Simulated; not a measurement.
# OSnCa3, BLYP: a self-consistent calculation at fixed positions

Program: an electronic-structure code (development build), plane waves with its own PAW datasets. The cell is a known structure type with other elements put in, at an estimated volume. It was generated, and needn't be a real material.

## Input

Lengths are in Å, energies in eV and positions fractional. Keys for the starting density, mixing and convergence are left out.

```yaml
crystal:
  lattice:
    - [4.816867, 0.0, 0.0]
    - [0.0, 4.816867, 0.0]
    - [0.0, 0.0, 4.816867]
  atoms:
    - { symbol: O, position: [0.5, 0.5, 0.5] }
    - { symbol: Sn, position: [0.0, 0.0, 0.0] }
    - { symbol: Ca, position: [0.0, 0.5, 0.5] }
    - { symbol: Ca, position: [0.5, 0.0, 0.5] }
    - { symbol: Ca, position: [0.5, 0.5, 0.0] }
kpoints:
  mp_grid: { grid: [4, 4, 4], shift: [0.0, 0.0, 0.0] }
magnetization:
  spin_polarized: false
scf:
  occupations: { method: fermi_dirac }
  lower_state_search: "off"
hamiltonian:
  pseudopotentials: { kind: paw }
  xc: blyp
basis:
  ecutwfc: 420
```

## Result

- Free energy: -12083.8112 eV per cell, -2416.7622 eV per atom (its zero depends on the PAW datasets)
- Energy extrapolated to zero smearing: -12083.8045 eV per cell
- Valence electrons: 50
- k-points at the start of the run: 10
- Spin: not polarised

Electrons near each atom are the smooth valence density's integral over a sphere (radii in Å: O 0.95, Sn 1.40, Ca 1.40). The spheres may overlap, only waves up to 11 Å⁻¹ are summed, and the values aren't ionic charges.

| Atom | Electrons |
|---|---|
| O 1 | 5.67 |
| Sn 2 | 12.42 |
| Ca 3 | 8.54 |
| Ca 4 | 8.54 |
| Ca 5 | 8.54 |

Long-wave Fourier components of the smooth valence density, as its integral over the cell times exp(-iG·r), in electrons:

| h k l | d, Å | Re | Im |
|---|---|---|---|
| 0 0 1 | 4.817 | -1.80 | 0.00 |
| 0 1 0 | 4.817 | -1.80 | 0.00 |
| 1 0 0 | 4.817 | -1.80 | 0.00 |
| 0 1 1 | 3.406 | 7.84 | 0.00 |
| 0 1 -1 | 3.406 | 7.84 | 0.00 |
| 1 0 1 | 3.406 | 7.84 | 0.00 |
| 1 0 -1 | 3.406 | 7.84 | 0.00 |
| 1 1 0 | 3.406 | 7.84 | 0.00 |
| 1 -1 0 | 3.406 | 7.84 | 0.00 |
| 1 1 1 | 2.781 | 19.0 | 0.00 |
| 1 1 -1 | 2.781 | 19.0 | 0.00 |
| 1 -1 1 | 2.781 | 19.0 | 0.00 |
| 1 -1 -1 | 2.781 | 19.0 | 0.00 |
| 0 0 2 | 2.408 | 24.1 | 0.00 |

This state isn't known to be the ground state.
